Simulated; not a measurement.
# C4K2CuAg, a composed functional: a self-consistent calculation at fixed positions

Program: an electronic-structure code (development build), plane waves with its own PAW datasets. The cell is a crystal's, with a point defect. It was generated, and needn't be a real material.

## Input

Lengths are in Å, energies in eV and positions fractional. Keys for the starting density, mixing and convergence are left out.

```yaml
crystal:
  lattice:
    - [4.91739, -0.068576, 0.135648]
    - [-0.068576, 5.091373, -0.071867]
    - [0.210188, -0.111359, 7.578901]
  atoms:
    - { symbol: C, position: [0.125384, 0.4878, 0.490997] }
    - { symbol: C, position: [0.502293, 0.121558, 0.006856] }
    - { symbol: C, position: [0.868951, 0.493561, 0.503687] }
    - { symbol: C, position: [0.497124, 0.874815, 0.002502] }
    - { symbol: K, position: [0.001798, 0.991291, 0.254637] }
    - { symbol: K, position: [0.997802, 0.006156, 0.746188] }
    - { symbol: Cu, position: [0.51016, 0.497228, 0.000101] }
    - { symbol: Ag, position: [0.496423, 0.496798, 0.49657] }
kpoints:
  mp_grid: { grid: [4, 4, 3], shift: [0.0, 0.0, 0.5] }
magnetization:
  spin_polarized: false
scf:
  occupations: { method: gaussian, width: 0.0174 }
  lower_state_search: "off"
hamiltonian:
  pseudopotentials: { kind: paw }
  xc: { exchange: { slater: 0.22, b88: 0.78 }, correlation: pbe }
total_charge: 1
basis:
  ecutwfc: 420
```

## Result

- Free energy: -18222.0743 eV per cell, -2277.7593 eV per atom (its zero depends on the PAW datasets)
- Energy extrapolated to zero smearing: -18222.0727 eV per cell
- Valence electrons: 71
- k-points at the start of the run: 26
- Spin: not polarised

Electrons near each atom are the smooth valence density's integral over a sphere (radii in Å: C 1.06, K 1.40, Cu 1.40, Ag 1.40). The spheres may overlap, only waves up to 11 Å⁻¹ are summed, and the values aren't ionic charges.

| Atom | Electrons |
|---|---|
| C 1 | 4.38 |
| C 2 | 4.19 |
| C 3 | 4.36 |
| C 4 | 4.18 |
| K 5 | 7.78 |
| K 6 | 7.78 |
| Cu 7 | 18.61 |
| Ag 8 | 18.70 |

Long-wave Fourier components of the smooth valence density, as its integral over the cell times exp(-iG·r), in electrons:

| h k l | d, Å | Re | Im |
|---|---|---|---|
| 0 0 1 | 7.568 | 0.01 | -0.74 |
| 0 1 0 | 5.088 | -21.2 | -0.85 |
| 1 0 0 | 4.910 | -21.3 | 0.80 |
| 0 1 -1 | 4.278 | 8.63 | 0.12 |
| 1 0 1 | 4.226 | -12.3 | 1.73 |
| 0 1 1 | 4.170 | 9.46 | 0.74 |
| 1 0 -1 | 4.020 | -11.3 | 0.84 |
| 0 0 2 | 3.784 | 29.6 | 0.52 |
| 1 -1 0 | 3.581 | 33.4 | -1.11 |
| 1 1 0 | 3.488 | 33.1 | -0.34 |
| 1 -1 1 | 3.314 | 0.56 | -1.48 |
| 1 1 1 | 3.192 | 2.06 | -1.15 |
| 1 -1 -1 | 3.165 | 1.77 | -1.18 |
| 1 1 -1 | 3.144 | 1.00 | -0.90 |

This state isn't known to be the ground state.
